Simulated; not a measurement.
# ZrCs2Cl6, a composed functional: a self-consistent calculation at fixed positions

Program: an electronic-structure code (development build), plane waves with its own PAW datasets. The cell is strained, with displaced atoms. It was generated, and needn't be a real material. It carries a charge of +1 e.

## Input

Lengths are in Å, energies in eV and positions fractional. Keys for the starting density, mixing and convergence are left out.

```yaml
crystal:
  lattice:
    - [-0.185399, 5.147112, 5.220469]
    - [5.191262, 0.017862, 5.017207]
    - [5.215001, 4.967589, -0.005876]
  atoms:
    - { symbol: Zr, position: [0.99205, 0.979545, 0.991715] }
    - { symbol: Cs, position: [0.234876, 0.251695, 0.253994] }
    - { symbol: Cs, position: [0.777262, 0.756204, 0.739101] }
    - { symbol: Cl, position: [0.77807, 0.225119, 0.219889] }
    - { symbol: Cl, position: [0.218963, 0.762045, 0.237236] }
    - { symbol: Cl, position: [0.200181, 0.763764, 0.787057] }
    - { symbol: Cl, position: [0.720726, 0.231161, 0.797467] }
    - { symbol: Cl, position: [0.261363, 0.250977, 0.739844] }
    - { symbol: Cl, position: [0.785479, 0.779177, 0.230061] }
kpoints:
  mp_grid: { grid: [3, 3, 3], shift: [0.5, 0.0, 0.0] }
magnetization:
  spin_polarized: false
scf:
  occupations: { method: methfessel_paxton, width: 0.0161 }
  lower_state_search: "off"
hamiltonian:
  pseudopotentials: { kind: paw }
  xc: { exchange: rpw86, correlation: lyp }
total_charge: 1
basis:
  ecutwfc: 420
```

## Result

- Free energy: -22260.9476 eV per cell, -2473.4386 eV per atom (its zero depends on the PAW datasets)
- Energy extrapolated to zero smearing: -22260.9474 eV per cell
- Valence electrons: 71
- k-points at the start of the run: 14
- Spin: not polarised

Electrons near each atom are the smooth valence density's integral over a sphere (radii in Å: Zr 1.40, Cs 1.40, Cl 1.28). The spheres may overlap, only waves up to 11 Å⁻¹ are summed, and the values aren't ionic charges.

| Atom | Electrons |
|---|---|
| Zr 1 | 10.48 |
| Cs 2 | 6.63 |
| Cs 3 | 6.64 |
| Cl 4 | 6.16 |
| Cl 5 | 6.19 |
| Cl 6 | 6.33 |
| Cl 7 | 6.20 |
| Cl 8 | 6.06 |
| Cl 9 | 6.42 |

Long-wave Fourier components of the smooth valence density, as the integral over the cell of the density times exp(-iG·r), in electrons:

| h k l | d, Å | Re | Im |
|---|---|---|---|
| 1 0 0 | 6.168 | 15.2 | 0.49 |
| 1 1 1 | 5.886 | 11.6 | 2.13 |
| 0 0 1 | 5.884 | 13.8 | 0.23 |
| 0 1 0 | 5.852 | 13.1 | 1.13 |
| 0 1 1 | 5.291 | 8.58 | 0.56 |
| 1 1 0 | 5.116 | 8.31 | 8.41 |
| 1 0 1 | 5.044 | 8.42 | 0.15 |
| 1 0 -1 | 3.752 | 7.44 | 3.55 |
| 1 -1 0 | 3.707 | 7.36 | -2.96 |
| 2 1 1 | 3.662 | 6.89 | 2.68 |
| 1 2 1 | 3.608 | 6.62 | 4.13 |
| 1 1 2 | 3.597 | 6.83 | 0.93 |
| 0 1 -1 | 3.526 | 6.84 | 1.25 |
| 1 -1 -1 | 3.242 | 0.39 | -1.14 |

This state isn't known to be the ground state.
